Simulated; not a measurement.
# NdF3Rb, PBE +U: a self-consistent calculation at fixed positions

Program: an electronic-structure code (development build), plane waves with its own PAW datasets. The cell is a known structure type with other elements put in, at an estimated volume. It was generated, and needn't be a real material.

## Input

Lengths are in Å, energies in eV and positions fractional. Keys for the starting density, mixing and convergence are left out.

```yaml
crystal:
  lattice:
    - [4.89403941, 0.0, 0.0]
    - [0.0, 4.89403941, 0.0]
    - [0.0, 0.0, 4.89403941]
  atoms:
    - { symbol: Nd, position: [0.0, 0.0, 0.0], spin: 3.0 }
    - { symbol: F, position: [0.5, 0.0, 0.0] }
    - { symbol: F, position: [0.0, 0.5, 0.0] }
    - { symbol: F, position: [0.0, 0.0, 0.5] }
    - { symbol: Rb, position: [0.5, 0.5, 0.5] }
kpoints:
  mp_grid: { grid: [4, 4, 4], shift: [0.0, 0.0, 0.0] }
magnetization:
  spin_polarized: true
scf:
  occupations: { method: gaussian, width: 0.05 }
hamiltonian:
  pseudopotentials: { kind: paw }
  xc: pbe
  hubbard:
    sites: [{ species: Nd, l: f, u_eff: 4.54 }]
    projectors: all-electron-ortho-atomic
basis:
  ecutwfc: 420
```

## Result

- Free energy: -13030.5389 eV per cell, -2606.1078 eV per atom (its zero depends on the PAW datasets)
- Energy extrapolated to zero smearing: -13030.5354 eV per cell
- Valence electrons: 44
- k-points at the start of the run: 36 (the crystal's symmetry wasn't imposed)
- Spin: collinear
- Total spin moment of the cell: about 3.9 μB

Electrons near each atom are the smooth valence density's integral over a sphere (radii in Å: Nd 1.40, F 0.96, Rb 1.40). The spheres may overlap, only waves up to 11 Å⁻¹ are summed, and the values aren't ionic charges. The spin moments are the program's own, from other spheres that don't overlap.

| Atom | Electrons | Spin moment, μB |
|---|---|---|
| Nd 1 | 11.67 | 3.60 |
| F 2 | 6.69 | 0.00 |
| F 3 | 6.69 | 0.00 |
| F 4 | 6.69 | 0.00 |
| Rb 5 | 7.42 | 0.01 |

Eigenvalues of the Hubbard occupation matrices (spin up; spin down):

- Nd 1 4f: 0.00 0.01 0.01 0.82 0.99 0.99 1.00; 0.00 0.00 0.00 0.00 0.01 0.01 0.01

Long-wave Fourier components of the smooth valence density, as its integral over the cell times exp(-iG·r), in electrons:

| h k l | d, Å | Re | Im |
|---|---|---|---|
| 0 0 1 | 4.894 | 10.3 | 0.00 |
| 0 1 0 | 4.894 | 10.3 | 0.00 |
| 1 0 0 | 4.894 | 10.3 | 0.00 |
| 0 1 1 | 3.461 | 6.86 | 0.00 |
| 0 1 -1 | 3.461 | 6.84 | 0.00 |
| 1 0 1 | 3.461 | 6.84 | 0.00 |
| 1 0 -1 | 3.461 | 6.86 | 0.00 |
| 1 1 0 | 3.461 | 6.86 | 0.00 |
| 1 -1 0 | 3.461 | 6.84 | 0.00 |
| 1 1 1 | 2.826 | -13.6 | 0.00 |
| 1 1 -1 | 2.826 | -13.6 | 0.00 |
| 1 -1 1 | 2.826 | -13.6 | 0.00 |
| 1 -1 -1 | 2.826 | -13.6 | 0.00 |
| 0 0 2 | 2.447 | 22.8 | 0.00 |

This state isn't known to be the ground state. An open f shell has many self-consistent states, and a run often ends in a higher one.
